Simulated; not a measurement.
# S4SnHgIr2, a composed functional: a self-consistent calculation at fixed positions

Program: an electronic-structure code (development build), plane waves with its own PAW datasets. The cell is a slab in vacuum. It was generated, and needn't be a real material.

## Input

Lengths are in Å, energies in eV and positions fractional. Keys for the starting density, mixing and convergence are left out.

```yaml
crystal:
  lattice:
    - [5.71969, 0.0, 0.0]
    - [-3.014035, 6.032439, 0.0]
    - [0.0, 0.0, 21.27455886]
  atoms:
    - { symbol: S, position: [0.57492, 0.610731, 0.57105807] }
    - { symbol: S, position: [0.6323, 0.784416, 0.39953825] }
    - { symbol: S, position: [0.931323, 0.374084, 0.44236588] }
    - { symbol: S, position: [0.241581, 0.953014, 0.50442827] }
    - { symbol: Sn, position: [0.519661, 0.067278, 0.41186453] }
    - { symbol: Hg, position: [0.11626, 0.276171, 0.53783813] }
    - { symbol: Ir, position: [0.82984, 0.671155, 0.48051679] }
    - { symbol: Ir, position: [0.434192, 0.881414, 0.60046175] }
kpoints:
  mp_grid: { grid: [4, 3, 1], shift: [0.5, 0.5, 0.0] }
magnetization:
  spin_polarized: false
scf:
  occupations: { method: fermi_dirac, width: 0.0942 }
  lower_state_search: "off"
hamiltonian:
  pseudopotentials: { kind: paw }
  xc:
    exchange: { pbe: { weight: 1.0, kappa: 0.775, mu: 0.2357 } }
    correlation: pbe
efield:
  axis: 3
  dipole_correction: true
basis:
  ecutwfc: 420
```

## Result

- Free energy: -47408.2112 eV per cell, -5926.0264 eV per atom (its zero depends on the PAW datasets)
- Energy extrapolated to zero smearing: -47408.1191 eV per cell
- Valence electrons: 92
- k-points at the start of the run: 6
- Spin: not polarised

Electrons near each atom are the smooth valence density's integral over a sphere (radii in Å: S 1.32, Sn 1.40, Hg 1.40, Ir 1.40). The spheres may overlap, only waves up to 11 Å⁻¹ are summed, and the values aren't ionic charges.

| Atom | Electrons |
|---|---|
| S 1 | 5.28 |
| S 2 | 5.36 |
| S 3 | 5.32 |
| S 4 | 5.42 |
| Sn 5 | 12.42 |
| Hg 6 | 18.49 |
| Ir 7 | 15.88 |
| Ir 8 | 15.60 |

Long-wave Fourier components of the smooth valence density, as its integral over the cell times exp(-iG·r), in electrons:

| h k l | d, Å | Re | Im |
|---|---|---|---|
| 0 0 1 | 21.275 | -82.7 | 2.38 |
| 0 0 2 | 10.637 | 58.5 | -4.04 |
| 0 0 3 | 7.091 | -29.0 | 4.59 |
| 0 1 0 | 6.032 | 10.2 | 6.64 |
| 0 1 1 | 5.804 | -9.54 | -4.76 |
| 0 1 -1 | 5.804 | -4.47 | -4.67 |
| 0 0 4 | 5.319 | 4.21 | -4.13 |
| 0 1 2 | 5.247 | 1.80 | 0.46 |
| 0 1 -2 | 5.247 | -3.95 | -0.22 |
| 1 -1 0 | 5.219 | -5.67 | 5.76 |
| 1 0 0 | 5.117 | -7.36 | -0.33 |
| 1 -1 1 | 5.069 | -4.20 | -3.33 |
| 1 -1 -1 | 5.069 | 9.18 | -4.90 |
| 1 0 1 | 4.975 | 12.7 | -0.64 |

This state isn't known to be the ground state.
